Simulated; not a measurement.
# Cd2Tb2F12, r2SCAN: a self-consistent calculation at fixed positions

Program: an electronic-structure code (development build), plane waves with its own PAW datasets. The cell is strained, with displaced atoms. It was generated, and needn't be a real material.

## Input

Lengths are in Å, energies in eV and positions fractional. Keys for the starting density, mixing and convergence are left out.

```yaml
crystal:
  lattice:
    - [5.190529, -0.012298, 0.018848]
    - [-0.012298, 5.163897, 0.050435]
    - [0.027956, 0.074806, 7.722235]
  atoms:
    - { symbol: Cd, position: [0.011288, 0.001686, 0.493417] }
    - { symbol: Cd, position: [0.987117, 0.994365, 0.998548] }
    - { symbol: Tb, position: [0.515871, 0.524879, 0.741388] }
    - { symbol: Tb, position: [0.498415, 0.494709, 0.247602] }
    - { symbol: F, position: [0.199694, 0.24144, 0.330019] }
    - { symbol: F, position: [0.741884, 0.18985, 0.82636] }
    - { symbol: F, position: [0.810722, 0.7339, 0.315777] }
    - { symbol: F, position: [0.265608, 0.798002, 0.82356] }
    - { symbol: F, position: [0.80785, 0.717975, 0.665801] }
    - { symbol: F, position: [0.267893, 0.8237, 0.182545] }
    - { symbol: F, position: [0.21467, 0.261422, 0.670949] }
    - { symbol: F, position: [0.722984, 0.197375, 0.162281] }
    - { symbol: F, position: [0.355544, 0.706645, 0.497165] }
    - { symbol: F, position: [0.31666, 0.368413, 0.997086] }
    - { symbol: F, position: [0.656554, 0.303819, 0.501604] }
    - { symbol: F, position: [0.702113, 0.677467, 0.002779] }
kpoints:
  mp_grid: { grid: [4, 4, 3], shift: [0.5, 0.0, 0.5] }
magnetization:
  spin_polarized: false
scf:
  occupations: { method: fermi_dirac }
  lower_state_search: standard
hamiltonian:
  pseudopotentials: { kind: paw }
  xc: r2scan
basis:
  ecutwfc: 500
```

## Result

- Free energy: -46168.5737 eV per cell, -2885.5359 eV per atom (its zero depends on the PAW datasets)
- Energy extrapolated to zero smearing: -46168.3704 eV per cell
- Valence electrons: 162
- k-points at the start of the run: 24
- Spin: not polarised

Electrons near each atom are the smooth valence density's integral over a sphere (radii in Å: Cd 1.40, Tb 1.40, F 0.96). The spheres may overlap, only waves up to 11 Å⁻¹ are summed, and the values aren't ionic charges.

| Atom | Electrons |
|---|---|
| Cd 1 | 18.61 |
| Cd 2 | 18.59 |
| Tb 3 | 17.16 |
| Tb 4 | 16.93 |
| F 5 | 6.77 |
| F 6 | 6.72 |
| F 7 | 6.72 |
| F 8 | 6.74 |
| F 9 | 6.80 |
| F 10 | 6.71 |
| F 11 | 6.70 |
| F 12 | 6.75 |
| F 13 | 6.74 |
| F 14 | 6.71 |
| F 15 | 6.72 |
| F 16 | 6.74 |

Long-wave Fourier components of the smooth valence density, as the integral over the cell of the density times exp(-iG·r), in electrons:

| h k l | d, Å | Re | Im |
|---|---|---|---|
| 0 0 1 | 7.721 | -0.78 | -0.88 |
| 1 0 0 | 5.190 | -3.55 | 1.63 |
| 0 1 0 | 5.163 | -0.40 | 3.13 |
| 0 1 1 | 4.331 | 0.42 | -1.02 |
| 1 0 1 | 4.322 | -2.92 | 3.20 |
| 1 0 -1 | 4.293 | 0.00 | 4.02 |
| 0 1 -1 | 4.254 | 4.33 | 3.22 |
| 0 0 2 | 3.861 | 0.63 | -1.14 |
| 1 -1 0 | 3.669 | 59.0 | -1.83 |
| 1 1 0 | 3.652 | 57.9 | -2.31 |
| 1 1 1 | 3.325 | 4.23 | 5.41 |
| 1 -1 -1 | 3.325 | 0.07 | 4.62 |
| 1 -1 1 | 3.303 | -4.96 | 2.39 |
| 1 1 -1 | 3.277 | -0.40 | 5.93 |

This state isn't known to be the ground state. Spin polarisation was switched off, and a magnetic state may lie much lower.
